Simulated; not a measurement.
# Ga2Si2Cd2, r2SCAN0: a self-consistent calculation at fixed positions

Program: an electronic-structure code (development build), plane waves with its own PAW datasets. The cell is a known structure type with other elements put in, at an estimated volume. It was generated, and needn't be a real material.

## Input

Lengths are in Å, energies in eV and positions fractional. Keys for the starting density, mixing and convergence are left out.

```yaml
crystal:
  lattice:
    - [2.052794, 3.555541, 0.0]
    - [-2.052794, 3.555541, 0.0]
    - [0.0, 0.0, 9.061868]
  atoms:
    - { symbol: Ga, position: [0.0, 0.0, 0.0] }
    - { symbol: Ga, position: [0.0, 0.0, 0.5] }
    - { symbol: Si, position: [0.3333, 0.3334, 0.25] }
    - { symbol: Si, position: [0.6666, 0.6667, 0.75] }
    - { symbol: Cd, position: [0.3333, 0.3334, 0.75] }
    - { symbol: Cd, position: [0.6666, 0.6667, 0.25] }
kpoints:
  mp_grid: { grid: [4, 4, 1], shift: [0, 0, 0] }
magnetization:
  spin_polarized: false
scf:
  occupations: { method: fermi_dirac }
hamiltonian:
  pseudopotentials: { kind: paw }
  xc: r2scan0
basis:
  ecutwfc: 500
```

## Result

The hybrid ran on the mesh above. Its free energy and density were then corrected to a 5×5×2 mesh, by adding the change that an r2SCAN run showed between the two meshes.

- Free energy: -25386.9621 eV per cell, -4231.1603 eV per atom (its zero depends on the PAW datasets)
- Valence electrons: 74
- k-points at the start of the run: 7
- Spin: not polarised

Electrons near each atom are the smooth valence density's integral over a sphere (radii in Å: Ga 1.40, Si 1.40, Cd 1.40). The spheres may overlap, only waves up to 11 Å⁻¹ are summed, and the values aren't ionic charges.

| Atom | Electrons |
|---|---|
| Ga 1 | 11.58 |
| Ga 2 | 11.58 |
| Si 3 | 3.44 |
| Si 4 | 3.44 |
| Cd 5 | 19.16 |
| Cd 6 | 19.16 |

Long-wave Fourier components of the smooth valence density, as its integral over the cell times exp(-iG·r), in electrons:

| h k l | d, Å | Re | Im |
|---|---|---|---|
| 0 0 2 | 4.531 | -16.1 | 0.00 |
| 0 1 0 | 3.555 | 3.18 | 0.01 |
| 1 0 0 | 3.555 | 3.18 | -0.01 |
| 1 1 0 | 3.555 | 3.24 | 0.00 |
| 0 1 1 | 3.310 | 22.4 | -0.01 |
| 0 1 -1 | 3.310 | -22.4 | 0.01 |
| 1 0 1 | 3.310 | 22.4 | 0.01 |
| 1 0 -1 | 3.310 | -22.4 | -0.01 |
| 1 1 1 | 3.310 | -22.4 | 0.00 |
| 1 1 -1 | 3.310 | 22.4 | 0.00 |
| 0 1 2 | 2.797 | 31.0 | 0.00 |
| 0 1 -2 | 2.797 | 31.0 | 0.00 |
| 1 0 2 | 2.797 | 31.0 | 0.00 |
| 1 0 -2 | 2.797 | 31.0 | 0.00 |

This state isn't known to be the ground state.
